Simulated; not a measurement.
# Tb2P4Ni4, PBE: a self-consistent calculation at fixed positions

Program: an electronic-structure code (development build), plane waves with its own PAW datasets. The cell is a known structure type with other elements put in, at an estimated volume. It was generated, and needn't be a real material.

## Input

Lengths are in Å, energies in eV and positions fractional. Keys for the starting density, mixing and convergence are left out.

```yaml
crystal:
  lattice:
    - [0.0, 7.89892933, 0.0]
    - [3.94946467, 0.0, 0.0]
    - [1.97473183, 1.97473183, -4.80379183]
  atoms:
    - { symbol: Tb, position: [0.0, 0.0, 0.0], spin: 6.0 }
    - { symbol: Tb, position: [0.5, 0.0, 0.0], spin: 6.0 }
    - { symbol: P, position: [0.1875, 0.375, 0.25], spin: 0.0 }
    - { symbol: P, position: [0.6875, 0.375, 0.25], spin: 0.0 }
    - { symbol: P, position: [0.3125, 0.625, 0.75], spin: 0.0 }
    - { symbol: P, position: [0.8125, 0.625, 0.75], spin: 0.0 }
    - { symbol: Ni, position: [0.375, 0.25, 0.5], spin: 2.0 }
    - { symbol: Ni, position: [0.875, 0.25, 0.5], spin: 2.0 }
    - { symbol: Ni, position: [0.125, 0.75, 0.5], spin: 2.0 }
    - { symbol: Ni, position: [0.625, 0.75, 0.5], spin: 2.0 }
kpoints:
  mp_grid: { grid: [3, 5, 4], shift: [0.0, 0.5, 0.0] }
magnetization:
  spin_polarized: true
scf:
  occupations: { method: fermi_dirac, width: 0.1041 }
hamiltonian:
  pseudopotentials: { kind: paw }
  xc: pbe
basis:
  ecutwfc: 420
```

## Result

- Free energy: -46279.3215 eV per cell, -4627.9321 eV per atom (its zero depends on the PAW datasets)
- Energy extrapolated to zero smearing: -46279.0821 eV per cell
- Valence electrons: 130
- k-points at the start of the run: 31
- Spin: collinear
- Total spin moment of the cell: about 11.7 μB

Electrons near each atom are the smooth valence density's integral over a sphere (radii in Å: Tb 1.40, P 1.39, Ni 1.38). The spheres may overlap, only waves up to 11 Å⁻¹ are summed, and the values aren't ionic charges. The spin moments are the program's own, from other spheres that don't overlap.

| Atom | Electrons | Spin moment, μB |
|---|---|---|
| Tb 1 | 16.81 | 5.81 |
| Tb 2 | 16.81 | 5.81 |
| P 3 | 4.88 | -0.01 |
| P 4 | 4.88 | -0.01 |
| P 5 | 4.88 | -0.01 |
| P 6 | 4.88 | -0.01 |
| Ni 7 | 17.99 | 0.01 |
| Ni 8 | 17.99 | 0.01 |
| Ni 9 | 17.99 | 0.01 |
| Ni 10 | 17.99 | 0.01 |

Long-wave Fourier components of the smooth valence density, as its integral over the cell times exp(-iG·r), in electrons:

| h k l | d, Å | Re | Im |
|---|---|---|---|
| 0 0 1 | 4.804 | -33.7 | 0.00 |
| 2 0 0 | 3.653 | 19.4 | 0.00 |
| 0 1 0 | 3.653 | 19.3 | 0.00 |
| 0 1 1 | 3.653 | 19.3 | 0.00 |
| 2 0 1 | 3.653 | 19.3 | 0.00 |
| 2 1 1 | 2.793 | -25.0 | 0.00 |
| 2 -1 0 | 2.793 | -25.0 | 0.00 |
| 2 0 -1 | 2.487 | 22.5 | 0.00 |
| 0 1 2 | 2.487 | 22.5 | 0.00 |
| 0 1 -1 | 2.487 | 22.5 | 0.00 |
| 2 0 2 | 2.487 | 22.5 | 0.00 |
| 2 1 0 | 2.414 | 67.2 | 0.00 |
| 2 -1 -1 | 2.414 | 67.2 | 0.00 |
| 2 1 2 | 2.414 | 67.2 | 0.00 |

This state isn't known to be the ground state. An open f shell has many self-consistent states, and a run often ends in a higher one.
